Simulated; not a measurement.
# CeS2KSrCd2Sb2, PBE: a self-consistent calculation at fixed positions

Program: an electronic-structure code (development build), plane waves with its own PAW datasets. The cell is a stack of two films. It was generated, and needn't be a real material.

## Input

Lengths are in Å, energies in eV and positions fractional. Keys for the starting density, mixing and convergence are left out.

```yaml
crystal:
  lattice:
    - [4.421155, -0.018692, -0.009576]
    - [0.035185, -8.307436, -0.010955]
    - [-0.017388, 0.010568, 7.988073]
  atoms:
    - { symbol: Ce, position: [0.259798, 0.208477, 0.162728] }
    - { symbol: S, position: [0.902034, 0.424133, 0.193503] }
    - { symbol: S, position: [0.762081, 0.992218, 0.206244] }
    - { symbol: K, position: [0.297612, 0.709784, 0.228366] }
    - { symbol: Sr, position: [0.624312, 0.367821, 0.848942] }
    - { symbol: Cd, position: [0.625098, 0.986656, 0.504736] }
    - { symbol: Cd, position: [0.135165, 0.727592, 0.707921] }
    - { symbol: Sb, position: [0.684334, 0.65586, 0.545793] }
    - { symbol: Sb, position: [0.160218, 0.127537, 0.703802] }
kpoints:
  mp_grid: { grid: [4, 2, 3], shift: [0.0, 0.5, 0.5] }
magnetization:
  spin_polarized: false
scf:
  occupations: { method: gaussian, width: 0.113 }
  lower_state_search: "off"
hamiltonian:
  pseudopotentials: { kind: paw }
  xc: pbe
basis:
  ecutwfc: 420
```

## Result

- Free energy: -42944.1791 eV per cell, -4771.5755 eV per atom (its zero depends on the PAW datasets)
- Energy extrapolated to zero smearing: -42944.1282 eV per cell
- Valence electrons: 113
- k-points at the start of the run: 12
- Spin: not polarised

Electrons near each atom are the smooth valence density's integral over a sphere (radii in Å: Ce 1.40, S 1.32, K 1.40, Sr 1.40, Cd 1.40, Sb 1.40). The spheres may overlap, only waves up to 11 Å⁻¹ are summed, and the values aren't ionic charges.

| Atom | Electrons |
|---|---|
| Ce 1 | 9.43 |
| S 2 | 5.43 |
| S 3 | 5.35 |
| K 4 | 7.88 |
| Sr 5 | 8.07 |
| Cd 6 | 18.78 |
| Cd 7 | 18.84 |
| Sb 8 | 13.31 |
| Sb 9 | 13.13 |

Long-wave Fourier components of the smooth valence density, as its integral over the cell times exp(-iG·r), in electrons:

| h k l | d, Å | Re | Im |
|---|---|---|---|
| 0 1 0 | 8.307 | 13.4 | 10.9 |
| 0 0 1 | 7.988 | -26.0 | 15.9 |
| 0 1 -1 | 5.765 | -6.14 | -20.9 |
| 0 1 1 | 5.750 | -23.4 | -21.4 |
| 1 0 0 | 4.421 | -2.37 | -2.14 |
| 0 2 0 | 4.154 | -10.0 | -19.8 |
| 0 0 2 | 3.994 | -15.2 | -27.3 |
| 1 1 0 | 3.917 | -6.21 | 1.35 |
| 1 -1 0 | 3.889 | -4.53 | -2.10 |
| 1 0 -1 | 3.875 | 1.26 | -23.9 |
| 1 0 1 | 3.861 | 16.8 | -5.39 |
| 0 2 -1 | 3.689 | -19.0 | 24.4 |
| 0 2 1 | 3.681 | 0.37 | 2.10 |
| 0 1 -2 | 3.603 | -0.17 | 6.12 |

This state isn't known to be the ground state.
